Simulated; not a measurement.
# Li8Zn4Si4, PBE: a self-consistent calculation at fixed positions

Program: an electronic-structure code (development build), plane waves with its own PAW datasets. The cell matches entry 1528031 of the Crystallography Open Database, at 1.038 times its volume per atom.

## Input

Lengths are in Å, energies in eV and positions fractional. Keys for the starting density, mixing and convergence are left out.

```yaml
crystal:
  lattice:
    - [4.299868, 0.0, 0.0]
    - [-2.149934, 3.723795, 0.0]
    - [0.0, 0.0, 16.652749]
  atoms:
    - { symbol: Li, position: [0.3333, 0.6667, 0.042] }
    - { symbol: Li, position: [0.6667, 0.3333, 0.958] }
    - { symbol: Zn, position: [0.0, 0.0, 0.385] }
    - { symbol: Zn, position: [0.0, 0.0, 0.615] }
    - { symbol: Li, position: [0.3333, 0.6667, 0.542] }
    - { symbol: Li, position: [0.6667, 0.3333, 0.458] }
    - { symbol: Zn, position: [0.0, 0.0, 0.135] }
    - { symbol: Zn, position: [0.0, 0.0, 0.865] }
    - { symbol: Si, position: [0.3333, 0.6667, 0.875] }
    - { symbol: Si, position: [0.6667, 0.3333, 0.125] }
    - { symbol: Li, position: [0.3333, 0.6667, 0.708] }
    - { symbol: Li, position: [0.6667, 0.3333, 0.292] }
    - { symbol: Li, position: [0.3333, 0.6667, 0.208] }
    - { symbol: Li, position: [0.6667, 0.3333, 0.792] }
    - { symbol: Si, position: [0.3333, 0.6667, 0.375] }
    - { symbol: Si, position: [0.6667, 0.3333, 0.625] }
kpoints:
  mp_grid: { grid: [5, 5, 1], shift: [0.0, 0.0, 0.5] }
magnetization:
  spin_polarized: false
scf:
  occupations: { method: fermi_dirac }
  lower_state_search: "off"
hamiltonian:
  pseudopotentials: { kind: paw }
  xc: pbe
basis:
  ecutwfc: 420
```

## Result

- Free energy: -17461.2057 eV per cell, -1091.3254 eV per atom (its zero depends on the PAW datasets)
- Energy extrapolated to zero smearing: -17461.1524 eV per cell
- Valence electrons: 88
- k-points at the start of the run: 9
- Spin: not polarised

Electrons near each atom are the smooth valence density's integral over a sphere (radii in Å: Li 1.40, Zn 1.40, Si 1.40). The spheres may overlap, only waves up to 11 Å⁻¹ are summed, and the values aren't ionic charges.

| Atom | Electrons |
|---|---|
| Li 1 | 2.62 |
| Li 2 | 2.62 |
| Zn 3 | 11.32 |
| Zn 4 | 11.32 |
| Li 5 | 2.71 |
| Li 6 | 2.71 |
| Zn 7 | 11.32 |
| Zn 8 | 11.32 |
| Si 9 | 3.32 |
| Si 10 | 3.32 |
| Li 11 | 2.63 |
| Li 12 | 2.63 |
| Li 13 | 2.71 |
| Li 14 | 2.71 |
| Si 15 | 3.30 |
| Si 16 | 3.30 |

Long-wave Fourier components of the smooth valence density, as its integral over the cell times exp(-iG·r), in electrons:

| h k l | d, Å | Re | Im |
|---|---|---|---|
| 0 0 1 | 16.653 | -2.11 | 0.00 |
| 0 0 3 | 5.551 | -5.65 | 0.00 |
| 0 0 4 | 4.163 | -37.8 | 0.00 |
| 0 1 0 | 3.724 | 25.5 | 0.00 |
| 1 0 0 | 3.724 | 25.5 | 0.00 |
| 1 -1 0 | 3.724 | 25.5 | 0.00 |
| 0 1 1 | 3.634 | -1.63 | 0.00 |
| 0 1 -1 | 3.634 | -1.65 | 0.00 |
| 1 0 1 | 3.634 | -1.65 | 0.00 |
| 1 0 -1 | 3.634 | -1.63 | 0.00 |
| 1 -1 1 | 3.634 | -1.63 | 0.00 |
| 1 -1 -1 | 3.634 | -1.65 | 0.00 |
| 0 1 2 | 3.399 | 1.63 | 0.00 |
| 0 1 -2 | 3.399 | -1.63 | 0.00 |

This state isn't known to be the ground state.
